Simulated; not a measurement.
# CaSi3, PBE: a self-consistent calculation at fixed positions

Program: an electronic-structure code (development build), plane waves with its own PAW datasets. The cell is a known structure type with other elements put in, at an estimated volume. It was generated, and needn't be a real material.

## Input

Lengths are in Å, energies in eV and positions fractional. Keys for the starting density, mixing and convergence are left out.

```yaml
crystal:
  lattice:
    - [4.228395, 0.0, 0.0]
    - [0.0, 4.228395, 0.0]
    - [0.0, 0.0, 4.228395]
  atoms:
    - { symbol: Ca, position: [0.0, 0.0, 0.0] }
    - { symbol: Si, position: [0.0, 0.5, 0.5] }
    - { symbol: Si, position: [0.5, 0.0, 0.5] }
    - { symbol: Si, position: [0.5, 0.5, 0.0] }
kpoints:
  mp_grid: { grid: [4, 4, 4], shift: [0.5, 0.5, 0.5] }
magnetization:
  spin_polarized: false
scf:
  occupations: { method: fermi_dirac }
  lower_state_search: "off"
hamiltonian:
  pseudopotentials: { kind: paw }
  xc: pbe
basis:
  ecutwfc: 420
```

## Result

- Free energy: -3724.1108 eV per cell, -931.0277 eV per atom (its zero depends on the PAW datasets)
- Energy extrapolated to zero smearing: -3724.0890 eV per cell
- Valence electrons: 22
- k-points at the start of the run: 4
- Spin: not polarised

Electrons near each atom are the smooth valence density's integral over a sphere (radii in Å: Ca 1.40, Si 1.40). The spheres may overlap, only waves up to 11 Å⁻¹ are summed, and the values aren't ionic charges.

| Atom | Electrons |
|---|---|
| Ca 1 | 8.68 |
| Si 2 | 3.04 |
| Si 3 | 3.04 |
| Si 4 | 3.04 |

Long-wave Fourier components of the smooth valence density, as the integral over the cell of the density times exp(-iG·r), in electrons:

| h k l | d, Å | Re | Im |
|---|---|---|---|
| 0 0 1 | 4.228 | 5.12 | 0.00 |
| 0 1 0 | 4.228 | 5.12 | 0.00 |
| 1 0 0 | 4.228 | 5.12 | 0.00 |
| 0 1 1 | 2.990 | 4.55 | 0.00 |
| 0 1 -1 | 2.990 | 4.55 | 0.00 |
| 1 0 1 | 2.990 | 4.55 | 0.00 |
| 1 0 -1 | 2.990 | 4.55 | 0.00 |
| 1 1 0 | 2.990 | 4.55 | 0.00 |
| 1 -1 0 | 2.990 | 4.55 | 0.00 |
| 1 1 1 | 2.441 | 5.86 | 0.00 |
| 1 1 -1 | 2.441 | 5.86 | 0.00 |
| 1 -1 1 | 2.441 | 5.86 | 0.00 |
| 1 -1 -1 | 2.441 | 5.86 | 0.00 |
| 0 0 2 | 2.114 | 4.13 | 0.00 |

This state isn't known to be the ground state.
